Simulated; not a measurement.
# Tl2Se4Hg, r2SCAN: a self-consistent calculation at fixed positions

Program: an electronic-structure code (development build), plane waves with its own PAW datasets. The cell is a known structure type with other elements put in, then strained and with its atoms displaced. It was generated, and needn't be a real material.

## Input

Lengths are in Å, energies in eV and positions fractional. Keys for the starting density, mixing and convergence are left out.

```yaml
crystal:
  lattice:
    - [0.085878, 6.195292, 0.048872]
    - [6.0174, 0.085878, 0.157887]
    - [2.90273, 3.094492, -5.676761]
  atoms:
    - { symbol: Tl, position: [0.782695, 0.242033, 0.54715] }
    - { symbol: Se, position: [0.388747, 0.413175, 0.749963] }
    - { symbol: Se, position: [0.581665, 0.228852, 0.243321] }
    - { symbol: Se, position: [0.832727, 0.856556, 0.765138] }
    - { symbol: Se, position: [0.077793, 0.622725, 0.224256] }
    - { symbol: Tl, position: [0.502839, 0.497773, 0.986579] }
    - { symbol: Hg, position: [0.000671, 0.023189, 0.998833] }
kpoints:
  mp_grid: { grid: [4, 4, 3], shift: [0.5, 0.5, 0.0] }
magnetization:
  spin_polarized: false
scf:
  occupations: { method: fermi_dirac }
  lower_state_search: "off"
hamiltonian:
  pseudopotentials: { kind: paw }
  xc: r2scan
basis:
  ecutwfc: 500
```

## Result

- Free energy: -58655.0724 eV per cell, -8379.2961 eV per atom (its zero depends on the PAW datasets)
- Energy extrapolated to zero smearing: -58655.0705 eV per cell
- Valence electrons: 110
- k-points at the start of the run: 24
- Spin: not polarised

Electrons near each atom are the smooth valence density's integral over a sphere (radii in Å: Tl 1.40, Se 1.40, Hg 1.40). The spheres may overlap, only waves up to 11 Å⁻¹ are summed, and the values aren't ionic charges.

| Atom | Electrons |
|---|---|
| Tl 1 | 11.45 |
| Se 2 | 15.19 |
| Se 3 | 15.37 |
| Se 4 | 15.26 |
| Se 5 | 15.16 |
| Tl 6 | 11.90 |
| Hg 7 | 18.52 |

Long-wave Fourier components of the smooth valence density, as its integral over the cell times exp(-iG·r), in electrons:

| h k l | d, Å | Re | Im |
|---|---|---|---|
| 0 0 1 | 5.774 | 21.9 | 4.05 |
| 1 0 0 | 5.492 | 5.10 | 13.7 |
| 0 1 0 | 5.447 | -4.49 | -13.3 |
| 1 0 1 | 5.424 | 1.19 | -13.0 |
| 0 1 1 | 5.222 | 0.44 | 13.2 |
| 1 1 1 | 4.373 | 15.3 | 4.71 |
| 1 -1 0 | 4.255 | 20.9 | -5.98 |
| 1 1 0 | 3.570 | 30.2 | 41.9 |
| 1 -1 1 | 3.469 | 10.9 | 39.6 |
| 1 1 2 | 3.408 | 28.9 | -49.3 |
| 1 -1 -1 | 3.383 | 44.0 | -40.8 |
| 0 1 -1 | 3.320 | 9.15 | 3.12 |
| 1 0 -1 | 3.291 | 10.6 | -3.31 |
| 1 0 2 | 3.248 | 11.8 | -0.08 |

This state isn't known to be the ground state.
